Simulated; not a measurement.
# Bi2Ba2S8B2, PBE: a self-consistent calculation at fixed positions

Program: an electronic-structure code (development build), plane waves with its own PAW datasets. The cell is disordered. It was generated, and needn't be a real material.

## Input

Lengths are in Å, energies in eV and positions fractional. Keys for the starting density, mixing and convergence are left out.

```yaml
crystal:
  lattice:
    - [7.212165, 0.602561, 0.523838]
    - [0.394467, 7.882238, 0.445741]
    - [-0.313628, 1.265638, 6.692475]
  atoms:
    - { symbol: Bi, position: [0.810445, 0.140147, 0.68788] }
    - { symbol: Bi, position: [0.686105, 0.675762, 0.019281] }
    - { symbol: Ba, position: [0.501423, 0.21984, 0.173903] }
    - { symbol: Ba, position: [0.322873, 0.006861, 0.748953] }
    - { symbol: S, position: [0.681354, 0.474466, 0.414684] }
    - { symbol: S, position: [0.361507, 0.771611, 0.262953] }
    - { symbol: S, position: [0.858394, 0.496433, 0.714526] }
    - { symbol: S, position: [0.958343, 0.062757, 0.20584] }
    - { symbol: S, position: [0.193875, 0.474162, 0.839419] }
    - { symbol: S, position: [0.977674, 0.662523, 0.313769] }
    - { symbol: S, position: [0.981894, 0.778541, 0.747147] }
    - { symbol: S, position: [0.496663, 0.610429, 0.687026] }
    - { symbol: B, position: [0.365477, 0.406475, 0.53684] }
    - { symbol: B, position: [0.072937, 0.342958, 0.466301] }
kpoints:
  mp_grid: { grid: [3, 3, 3], shift: [0.0, 0.0, 0.0] }
magnetization:
  spin_polarized: false
scf:
  occupations: { method: gaussian, width: 0.0221 }
  lower_state_search: "off"
hamiltonian:
  pseudopotentials: { kind: paw }
  xc: pbe
basis:
  ecutwfc: 420
```

## Result

- Free energy: -44213.6618 eV per cell, -3158.1187 eV per atom (its zero depends on the PAW datasets)
- Energy extrapolated to zero smearing: -44213.6603 eV per cell
- Valence electrons: 104
- k-points at the start of the run: 14
- Spin: not polarised

Electrons near each atom are the smooth valence density's integral over a sphere (radii in Å: Bi 1.40, Ba 1.40, S 1.32, B 1.15). The spheres may overlap, only waves up to 11 Å⁻¹ are summed, and the values aren't ionic charges.

| Atom | Electrons |
|---|---|
| Bi 1 | 12.68 |
| Bi 2 | 12.66 |
| Ba 3 | 7.30 |
| Ba 4 | 7.33 |
| S 5 | 5.17 |
| S 6 | 5.02 |
| S 7 | 5.12 |
| S 8 | 4.96 |
| S 9 | 5.04 |
| S 10 | 4.92 |
| S 11 | 5.13 |
| S 12 | 5.13 |
| B 13 | 2.11 |
| B 14 | 2.06 |

Long-wave Fourier components of the smooth valence density, as the integral over the cell of the density times exp(-iG·r), in electrons:

| h k l | d, Å | Re | Im |
|---|---|---|---|
| 0 1 0 | 7.611 | -7.39 | 4.29 |
| 1 0 0 | 7.188 | -1.06 | 16.5 |
| 0 0 1 | 6.622 | 0.67 | 12.7 |
| 0 1 1 | 5.704 | 5.10 | 12.9 |
| 1 1 0 | 5.604 | 4.13 | -5.93 |
| 1 -1 0 | 4.915 | 4.18 | -3.27 |
| 1 0 1 | 4.891 | -8.75 | 9.20 |
| 1 0 -1 | 4.850 | -3.53 | -3.43 |
| 1 1 1 | 4.716 | -10.6 | -0.05 |
| 0 1 -1 | 4.500 | -2.71 | 8.16 |
| 1 -1 -1 | 4.255 | 17.6 | 2.70 |
| 1 1 -1 | 3.943 | -11.4 | -5.06 |
| 0 2 0 | 3.806 | -2.70 | -20.7 |
| 1 -1 1 | 3.697 | 2.09 | -5.82 |

This state isn't known to be the ground state.
